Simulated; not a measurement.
# Mo2Os2B2, PBEsol: a self-consistent calculation at fixed positions

Program: an electronic-structure code (development build), plane waves with its own PAW datasets. The cell is a known structure type with other elements put in, then strained and with its atoms displaced. It was generated, and needn't be a real material.

## Input

Lengths are in Å, energies in eV and positions fractional. Keys for the starting density, mixing and convergence are left out.

```yaml
crystal:
  lattice:
    - [3.277104, -0.008539, 0.015227]
    - [1.657142, -7.089521, 0.013767]
    - [-0.014706, 0.00273, -3.054342]
  atoms:
    - { symbol: Mo, position: [0.083679, 0.823563, 0.763864] }
    - { symbol: Mo, position: [0.916542, 0.172229, 0.230065] }
    - { symbol: Os, position: [0.321803, 0.389437, 0.746261] }
    - { symbol: Os, position: [0.704073, 0.610301, 0.257693] }
    - { symbol: B, position: [0.469127, 0.072821, 0.755013] }
    - { symbol: B, position: [0.532647, 0.930905, 0.253709] }
kpoints:
  mp_grid: { grid: [6, 3, 6], shift: [0.0, 0.0, 0.5] }
magnetization:
  spin_polarized: false
scf:
  occupations: { method: gaussian, width: 0.0261 }
  lower_state_search: "off"
hamiltonian:
  pseudopotentials: { kind: paw }
  xc: pbesol
basis:
  ecutwfc: 420
```

## Result

- Free energy: -32602.8579 eV per cell, -5433.8097 eV per atom (its zero depends on the PAW datasets)
- Energy extrapolated to zero smearing: -32602.8571 eV per cell
- Valence electrons: 66
- k-points at the start of the run: 54
- Spin: not polarised

Electrons near each atom are the smooth valence density's integral over a sphere (radii in Å: Mo 1.40, Os 1.40, B 1.15). The spheres may overlap, only waves up to 11 Å⁻¹ are summed, and the values aren't ionic charges.

| Atom | Electrons |
|---|---|
| Mo 1 | 13.02 |
| Mo 2 | 13.04 |
| Os 3 | 15.05 |
| Os 4 | 15.05 |
| B 5 | 3.35 |
| B 6 | 3.33 |

Long-wave Fourier components of the smooth valence density, as its integral over the cell times exp(-iG·r), in electrons:

| h k l | d, Å | Re | Im |
|---|---|---|---|
| 0 1 0 | 7.085 | -5.96 | 0.08 |
| 0 2 0 | 3.543 | -4.48 | -0.32 |
| 1 1 0 | 3.196 | 4.76 | 0.73 |
| 1 0 0 | 3.189 | 4.28 | 0.58 |
| 0 0 1 | 3.054 | 1.03 | 0.04 |
| 0 1 -1 | 2.807 | 1.91 | -0.24 |
| 0 1 1 | 2.803 | 0.46 | -0.57 |
| 1 2 0 | 2.699 | 10.6 | -1.08 |
| 1 -1 0 | 2.686 | 11.5 | -1.16 |
| 0 3 0 | 2.362 | -4.21 | -0.46 |
| 0 2 -1 | 2.315 | 19.7 | 0.24 |
| 0 2 1 | 2.311 | -21.1 | -0.37 |
| 1 1 -1 | 2.219 | 18.5 | -0.83 |
| 1 0 -1 | 2.216 | -15.6 | 0.84 |

This state isn't known to be the ground state.
